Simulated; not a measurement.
# Sb2Pr2Ti2O, PBE: a self-consistent calculation at fixed positions

Program: an electronic-structure code (development build), plane waves with its own PAW datasets. The cell is a known structure type with other elements put in, then strained and with its atoms displaced. It was generated, and needn't be a real material.

## Input

Lengths are in Å, energies in eV and positions fractional. Keys for the starting density, mixing and convergence are left out.

```yaml
crystal:
  lattice:
    - [-0.000336, 4.360994, -0.001459]
    - [4.36113, -0.000336, 0.000195]
    - [2.180008, 2.183237, -8.696116]
  atoms:
    - { symbol: Sb, position: [0.125205, 0.156629, 0.758696] }
    - { symbol: Sb, position: [0.860934, 0.925315, 0.223114] }
    - { symbol: Pr, position: [0.330481, 0.295552, 0.372659] }
    - { symbol: Pr, position: [0.66745, 0.662792, 0.639314] }
    - { symbol: Ti, position: [0.503353, 0.040523, 0.974316] }
    - { symbol: Ti, position: [0.040477, 0.499514, 0.996636] }
    - { symbol: O, position: [0.511553, 0.580366, 0.990492] }
kpoints:
  mp_grid: { grid: [4, 4, 2], shift: [0.5, 0.5, 0.0] }
magnetization:
  spin_polarized: false
scf:
  occupations: { method: fermi_dirac }
  lower_state_search: "off"
hamiltonian:
  pseudopotentials: { kind: paw }
  xc: pbe
basis:
  ecutwfc: 420
```

## Result

- Free energy: -32409.3268 eV per cell, -4629.9038 eV per atom (its zero depends on the PAW datasets)
- Energy extrapolated to zero smearing: -32408.7745 eV per cell
- Valence electrons: 86
- k-points at the start of the run: 16
- Spin: not polarised

Electrons near each atom are the smooth valence density's integral over a sphere (radii in Å: Sb 1.40, Pr 1.40, Ti 1.40, O 0.95). The spheres may overlap, only waves up to 11 Å⁻¹ are summed, and the values aren't ionic charges.

| Atom | Electrons |
|---|---|
| Sb 1 | 13.30 |
| Sb 2 | 13.23 |
| Pr 3 | 10.38 |
| Pr 4 | 10.42 |
| Ti 5 | 10.95 |
| Ti 6 | 10.86 |
| O 7 | 5.64 |

Long-wave Fourier components of the smooth valence density, as its integral over the cell times exp(-iG·r), in electrons:

| h k l | d, Å | Re | Im |
|---|---|---|---|
| 0 0 1 | 8.695 | 15.6 | 3.15 |
| 0 0 2 | 4.348 | -0.76 | 1.50 |
| 1 0 1 | 4.231 | 7.64 | -1.36 |
| 0 1 0 | 4.230 | 4.95 | -5.04 |
| 0 1 1 | 4.230 | 5.13 | -2.87 |
| 1 0 0 | 4.229 | 1.74 | -1.13 |
| 1 0 2 | 3.486 | -1.95 | -6.84 |
| 0 1 -1 | 3.485 | -3.05 | 5.19 |
| 0 1 2 | 3.485 | -3.09 | 4.39 |
| 1 0 -1 | 3.484 | -4.91 | 0.65 |
| 1 -1 0 | 3.084 | 18.3 | 6.07 |
| 1 1 1 | 3.083 | 18.5 | -1.43 |
| 1 -1 1 | 2.907 | -13.8 | 3.58 |
| 1 1 2 | 2.907 | -14.3 | -1.67 |

This state isn't known to be the ground state.
